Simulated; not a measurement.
# Ba2Ti2O6, PBE +U: a self-consistent calculation at fixed positions

Program: an electronic-structure code (development build), plane waves with its own PAW datasets. The cell matches entry 9016624 of the Crystallography Open Database, at 0.972 times its volume per atom.

## Input

Lengths are in Å, energies in eV and positions fractional. Keys for the starting density, mixing and convergence are left out.

```yaml
crystal:
  lattice:
    - [3.96663737, 0.0, 0.0]
    - [0.02270499, 7.93323512, 0.0]
    - [0.0113525, 0.01132278, 3.96660765]
  atoms:
    - { symbol: Ba, position: [0.0, 0.0, 0.0] }
    - { symbol: Ba, position: [0.0, 0.5, 0.0] }
    - { symbol: Ti, position: [0.4893, 0.24465, 0.4893] }
    - { symbol: Ti, position: [0.4893, 0.74465, 0.4893] }
    - { symbol: O, position: [0.5113, 0.25565, 0.02] }
    - { symbol: O, position: [0.5113, 0.75565, 0.02] }
    - { symbol: O, position: [0.02, 0.25565, 0.5113] }
    - { symbol: O, position: [0.02, 0.75565, 0.5113] }
    - { symbol: O, position: [0.5113, 0.01, 0.5113] }
    - { symbol: O, position: [0.5113, 0.51, 0.5113] }
kpoints:
  mp_grid: { grid: [5, 3, 5], shift: [0.0, 0.5, 0.0] }
magnetization:
  spin_polarized: true
scf:
  occupations: { method: fermi_dirac }
hamiltonian:
  pseudopotentials: { kind: paw }
  xc: pbe
  hubbard:
    projectors: all-electron-ortho-atomic
    sites: [{ species: Ti, l: d, u_eff: 5.34 }]
basis:
  ecutwfc: 420
```

## Result

- Free energy: -20309.7189 eV per cell, -2030.9719 eV per atom (its zero depends on the PAW datasets)
- Energy extrapolated to zero smearing: -20309.7189 eV per cell
- Valence electrons: 80
- k-points at the start of the run: 24
- Spin: collinear, with every site's spin moment under 0.01 μB

Electrons near each atom are the smooth valence density's integral over a sphere (radii in Å: Ba 1.40, Ti 1.40, O 0.95). The spheres may overlap, only waves up to 11 Å⁻¹ are summed, and the values aren't ionic charges.

| Atom | Electrons |
|---|---|
| Ba 1 | 7.47 |
| Ba 2 | 7.47 |
| Ti 3 | 11.94 |
| Ti 4 | 11.94 |
| O 5 | 5.77 |
| O 6 | 5.77 |
| O 7 | 5.77 |
| O 8 | 5.77 |
| O 9 | 5.77 |
| O 10 | 5.77 |

Long-wave Fourier components of the smooth valence density, as its integral over the cell times exp(-iG·r), in electrons:

| h k l | d, Å | Re | Im |
|---|---|---|---|
| 0 0 1 | 3.967 | -16.9 | -1.01 |
| 1 0 0 | 3.967 | -16.9 | -1.01 |
| 0 2 0 | 3.967 | -16.9 | -1.01 |
| 1 0 1 | 2.809 | 10.9 | 4.07 |
| 0 2 1 | 2.809 | 10.9 | 4.07 |
| 1 2 0 | 2.809 | 10.9 | 4.07 |
| 1 0 -1 | 2.801 | 10.7 | 0.00 |
| 0 2 -1 | 2.801 | 10.7 | 0.00 |
| 1 -2 0 | 2.801 | 10.7 | 0.00 |
| 1 2 1 | 2.297 | 13.6 | -8.13 |
| 1 2 -1 | 2.288 | 14.0 | -2.72 |
| 1 -2 -1 | 2.288 | 14.0 | 2.72 |
| 1 -2 1 | 2.288 | 14.0 | -2.72 |
| 0 0 2 | 1.983 | 28.9 | -2.01 |

This state isn't known to be the ground state.
